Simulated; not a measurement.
# Tb2Ga2, r2SCAN: a self-consistent calculation at fixed positions

Program: an electronic-structure code (development build), plane waves with its own PAW datasets. The cell matches entry 1523362 of the Crystallography Open Database, at 1.012 times its volume per atom.

## Input

Lengths are in Å, energies in eV and positions fractional. Keys for the starting density, mixing and convergence are left out.

```yaml
crystal:
  lattice:
    - [2.17330316, 5.47090173, 0.0]
    - [2.17330316, -5.47090173, 0.0]
    - [0.0, 0.0, -4.10568588]
  atoms:
    - { symbol: Tb, position: [0.141, 0.859, 0.75], spin: 6.0 }
    - { symbol: Tb, position: [0.859, 0.141, 0.25], spin: 6.0 }
    - { symbol: Ga, position: [0.426, 0.574, 0.75] }
    - { symbol: Ga, position: [0.574, 0.426, 0.25] }
kpoints:
  mp_grid: { grid: [5, 5, 5], shift: [0.5, 0.5, 0.0] }
magnetization:
  spin_polarized: true
scf:
  occupations: { method: cold, width: 0.1841 }
hamiltonian:
  pseudopotentials: { kind: paw }
  xc: r2scan
basis:
  ecutwfc: 500
```

## Result

- Free energy: -27497.2350 eV per cell, -6874.3087 eV per atom (its zero depends on the PAW datasets)
- Energy extrapolated to zero smearing: -27497.2379 eV per cell
- Valence electrons: 64
- k-points at the start of the run: 27
- Spin: collinear
- Total spin moment of the cell: about 12.7 μB

Electrons near each atom are the smooth valence density's integral over a sphere (radii in Å: Tb 1.40, Ga 1.40). The spheres may overlap, only waves up to 11 Å⁻¹ are summed, and the values aren't ionic charges. The spin moments are the program's own, from other spheres that don't overlap.

| Atom | Electrons | Spin moment, μB |
|---|---|---|
| Tb 1 | 16.67 | 6.12 |
| Tb 2 | 16.67 | 6.12 |
| Ga 3 | 12.24 | -0.04 |
| Ga 4 | 12.24 | -0.04 |

Long-wave Fourier components of the smooth valence density, as its integral over the cell times exp(-iG·r), in electrons:

| h k l | d, Å | Re | Im |
|---|---|---|---|
| 1 -1 0 | 5.471 | 7.48 | 0.00 |
| 0 1 0 | 4.040 | -1.17 | 0.00 |
| 1 0 0 | 4.040 | -1.17 | 0.00 |
| 1 -1 1 | 3.284 | 8.51 | 0.00 |
| 1 -1 -1 | 3.284 | -8.51 | 0.00 |
| 0 1 1 | 2.880 | -25.2 | 0.00 |
| 0 1 -1 | 2.880 | 25.2 | 0.00 |
| 1 0 1 | 2.880 | 25.2 | 0.00 |
| 1 0 -1 | 2.880 | -25.2 | 0.00 |
| 1 -2 0 | 2.794 | -22.2 | 0.00 |
| 2 -1 0 | 2.794 | -22.2 | 0.00 |
| 2 -2 0 | 2.736 | -24.6 | 0.00 |
| 1 -2 1 | 2.310 | 23.5 | 0.00 |
| 1 -2 -1 | 2.310 | -23.5 | 0.00 |

This state isn't known to be the ground state. An open f shell has many self-consistent states, and a run often ends in a higher one.
